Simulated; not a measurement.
# Sn3Ni3Ho3, PBE: a self-consistent calculation at fixed positions

Program: an electronic-structure code (development build), plane waves with its own PAW datasets. The cell is a known structure type with other elements put in, at an estimated volume. It was generated, and needn't be a real material.

## Input

Lengths are in Å, energies in eV and positions fractional. Keys for the starting density, mixing and convergence are left out.

```yaml
crystal:
  lattice:
    - [3.784327, 6.554646, 0.0]
    - [-3.784327, 6.554646, 0.0]
    - [0.0, 0.0, 3.782823]
  atoms:
    - { symbol: Sn, position: [0.73784, 0.26216, 0.5] }
    - { symbol: Sn, position: [0.26216, 0.0, 0.5] }
    - { symbol: Sn, position: [0.0, 0.73784, 0.5] }
    - { symbol: Ni, position: [0.0, 0.0, 0.0] }
    - { symbol: Ho, position: [0.40395, 0.59605, 0.0] }
    - { symbol: Ho, position: [0.59605, 0.0, 0.0] }
    - { symbol: Ho, position: [0.0, 0.40395, 0.0] }
    - { symbol: Ni, position: [0.3333, 0.3334, 0.5] }
    - { symbol: Ni, position: [0.6667, 0.6666, 0.5] }
kpoints:
  mp_grid: { grid: [3, 3, 5], shift: [0.0, 0.0, 0.5] }
magnetization:
  spin_polarized: false
scf:
  occupations: { method: fermi_dirac }
  lower_state_search: "off"
hamiltonian:
  pseudopotentials: { kind: paw }
  xc: pbe
basis:
  ecutwfc: 420
```

## Result

- Free energy: -69547.9226 eV per cell, -7727.5470 eV per atom (its zero depends on the PAW datasets)
- Energy extrapolated to zero smearing: -69546.8524 eV per cell
- Valence electrons: 159
- k-points at the start of the run: 12
- Spin: not polarised

Electrons near each atom are the smooth valence density's integral over a sphere (radii in Å: Sn 1.40, Ni 1.38, Ho 1.40). The spheres may overlap, only waves up to 11 Å⁻¹ are summed, and the values aren't ionic charges.

| Atom | Electrons |
|---|---|
| Sn 1 | 12.35 |
| Sn 2 | 12.35 |
| Sn 3 | 12.35 |
| Ni 4 | 17.65 |
| Ho 5 | 18.97 |
| Ho 6 | 18.97 |
| Ho 7 | 18.97 |
| Ni 8 | 17.50 |
| Ni 9 | 17.50 |

Long-wave Fourier components of the smooth valence density, as its integral over the cell times exp(-iG·r), in electrons:

| h k l | d, Å | Re | Im |
|---|---|---|---|
| 0 1 0 | 6.555 | -1.79 | 0.00 |
| 1 0 0 | 6.555 | -1.77 | 0.00 |
| 1 1 0 | 6.555 | -1.77 | 0.00 |
| 1 2 0 | 3.784 | 13.8 | 11.4 |
| 1 -1 0 | 3.784 | 13.8 | 11.4 |
| 2 1 0 | 3.784 | 13.8 | -11.4 |
| 0 0 1 | 3.783 | 2.50 | 0.00 |
| 0 2 0 | 3.277 | 16.0 | 0.00 |
| 2 0 0 | 3.277 | 16.0 | 0.00 |
| 2 2 0 | 3.277 | 16.0 | 0.00 |
| 0 1 1 | 3.276 | 11.8 | 0.00 |
| 0 1 -1 | 3.276 | 11.8 | 0.00 |
| 1 0 1 | 3.276 | 11.7 | 0.00 |
| 1 0 -1 | 3.276 | 11.7 | 0.00 |

This state isn't known to be the ground state.
